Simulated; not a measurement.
# Cr4O6, r2SCAN: a self-consistent calculation at fixed positions

Program: an electronic-structure code (development build), plane waves with its own PAW datasets. The cell is strained, with displaced atoms. It was generated, and needn't be a real material.

## Input

Lengths are in Å, energies in eV and positions fractional. Keys for the starting density, mixing and convergence are left out.

```yaml
crystal:
  lattice:
    - [5.365582, 0.049787, -0.02392]
    - [-2.257141, 4.441713, 0.088231]
    - [-2.301411, 1.674765, 4.147231]
  atoms:
    - { symbol: Cr, position: [0.483051, 0.120982, 0.248888] }
    - { symbol: Cr, position: [0.039437, 0.406939, 0.299237] }
    - { symbol: Cr, position: [0.596407, 0.877407, 0.835684] }
    - { symbol: Cr, position: [0.990385, 0.630932, 0.691172] }
    - { symbol: O, position: [0.740117, 0.245803, 0.596427] }
    - { symbol: O, position: [0.731465, 0.981488, 0.216628] }
    - { symbol: O, position: [0.801006, 0.57704, 0.962856] }
    - { symbol: O, position: [0.229569, 0.756421, 0.44674] }
    - { symbol: O, position: [0.180401, 0.042003, 0.72471] }
    - { symbol: O, position: [0.282659, 0.460718, 0.061491] }
kpoints:
  mp_grid: { grid: [4, 5, 5], shift: [0.0, 0.0, 0.5] }
magnetization:
  spin_polarized: false
scf:
  occupations: { method: gaussian, width: 0.168 }
  lower_state_search: "off"
hamiltonian:
  pseudopotentials: { kind: paw }
  xc: r2scan
basis:
  ecutwfc: 500
```

## Result

- Free energy: -16940.6424 eV per cell, -1694.0642 eV per atom (its zero depends on the PAW datasets)
- Energy extrapolated to zero smearing: -16940.5654 eV per cell
- Valence electrons: 92
- k-points at the start of the run: 51
- Spin: not polarised

Electrons near each atom are the smooth valence density's integral over a sphere (radii in Å: Cr 1.40, O 0.95). The spheres may overlap, only waves up to 11 Å⁻¹ are summed, and the values aren't ionic charges.

| Atom | Electrons |
|---|---|
| Cr 1 | 14.50 |
| Cr 2 | 14.76 |
| Cr 3 | 14.67 |
| Cr 4 | 14.64 |
| O 5 | 5.94 |
| O 6 | 5.74 |
| O 7 | 5.94 |
| O 8 | 5.85 |
| O 9 | 5.67 |
| O 10 | 5.77 |

Long-wave Fourier components of the smooth valence density, as its integral over the cell times exp(-iG·r), in electrons:

| h k l | d, Å | Re | Im |
|---|---|---|---|
| 1 0 0 | 4.589 | 4.33 | 3.44 |
| 1 -1 -1 | 4.124 | 5.23 | 0.86 |
| 0 0 1 | 4.107 | -0.66 | -1.18 |
| 0 1 0 | 4.099 | 0.25 | 2.45 |
| 0 1 1 | 3.732 | -20.5 | 4.82 |
| 1 0 -1 | 3.645 | -4.13 | -0.13 |
| 1 -1 0 | 3.580 | -25.7 | 1.69 |
| 1 1 0 | 2.712 | -25.0 | 8.97 |
| 1 0 1 | 2.689 | -15.4 | 10.0 |
| 2 -1 -1 | 2.665 | -25.0 | -0.59 |
| 1 -1 -2 | 2.514 | 19.1 | 1.39 |
| 1 -2 -1 | 2.489 | 19.6 | -0.56 |
| 0 1 -1 | 2.456 | 16.1 | 1.73 |
| 1 1 1 | 2.358 | -1.90 | 2.94 |

This state isn't known to be the ground state.
